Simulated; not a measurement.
# NbPd2, a composed functional: a self-consistent calculation at fixed positions

Program: an electronic-structure code (development build), plane waves with its own PAW datasets. The cell is a crystal's, with a point defect. It was generated, and needn't be a real material.

## Input

Lengths are in Å, energies in eV and positions fractional. Keys for the starting density, mixing and convergence are left out.

```yaml
crystal:
  lattice:
    - [-0.050916, 3.804702, -0.052834]
    - [3.778885, -0.050916, -0.028996]
    - [1.893805, 1.931229, -3.925439]
  atoms:
    - { symbol: Nb, position: [0.004799, 0.019444, 0.985305] }
    - { symbol: Pd, position: [0.714294, 0.276243, 0.494614] }
    - { symbol: Pd, position: [0.483727, 0.498813, 0.951455] }
kpoints:
  mp_grid: { grid: [5, 5, 5], shift: [0.5, 0.5, 0.0] }
magnetization:
  spin_polarized: false
scf:
  occupations: { method: fermi_dirac, width: 0.0135 }
  lower_state_search: "off"
hamiltonian:
  pseudopotentials: { kind: paw }
  xc: { exchange: { rpw86: 0.43, pbe: 0.57 }, correlation: lyp }
basis:
  ecutwfc: 420
```

## Result

- Free energy: -18545.5002 eV per cell, -6181.8334 eV per atom (its zero depends on the PAW datasets)
- Energy extrapolated to zero smearing: -18545.4983 eV per cell
- Valence electrons: 49
- k-points at the start of the run: 63
- Spin: not polarised

Electrons near each atom are the smooth valence density's integral over a sphere (radii in Å: Nb 1.40, Pd 1.40). The spheres may overlap, only waves up to 11 Å⁻¹ are summed, and the values aren't ionic charges.

| Atom | Electrons |
|---|---|
| Nb 1 | 11.35 |
| Pd 2 | 17.53 |
| Pd 3 | 17.58 |

Long-wave Fourier components of the smooth valence density, as its integral over the cell times exp(-iG·r), in electrons:

| h k l | d, Å | Re | Im |
|---|---|---|---|
| 0 0 1 | 3.883 | 7.80 | 4.44 |
| 1 0 1 | 3.454 | -0.80 | -17.1 |
| 0 1 1 | 3.418 | -2.82 | 8.47 |
| 1 0 0 | 3.378 | -7.86 | 10.8 |
| 0 1 0 | 3.376 | -7.24 | -13.5 |
| 1 -1 0 | 2.717 | 6.68 | -2.51 |
| 1 1 1 | 2.644 | 4.94 | 2.89 |
| 1 -1 1 | 2.235 | 20.2 | 7.72 |
| 1 1 2 | 2.217 | 19.4 | 6.86 |
| 1 -1 -1 | 2.217 | 20.8 | 1.21 |
| 1 0 2 | 2.168 | -4.30 | 3.09 |
| 1 1 0 | 2.155 | 20.6 | 0.75 |
| 0 1 2 | 2.151 | -3.19 | -12.6 |
| 0 1 -1 | 2.120 | -2.05 | 9.20 |

This state isn't known to be the ground state.
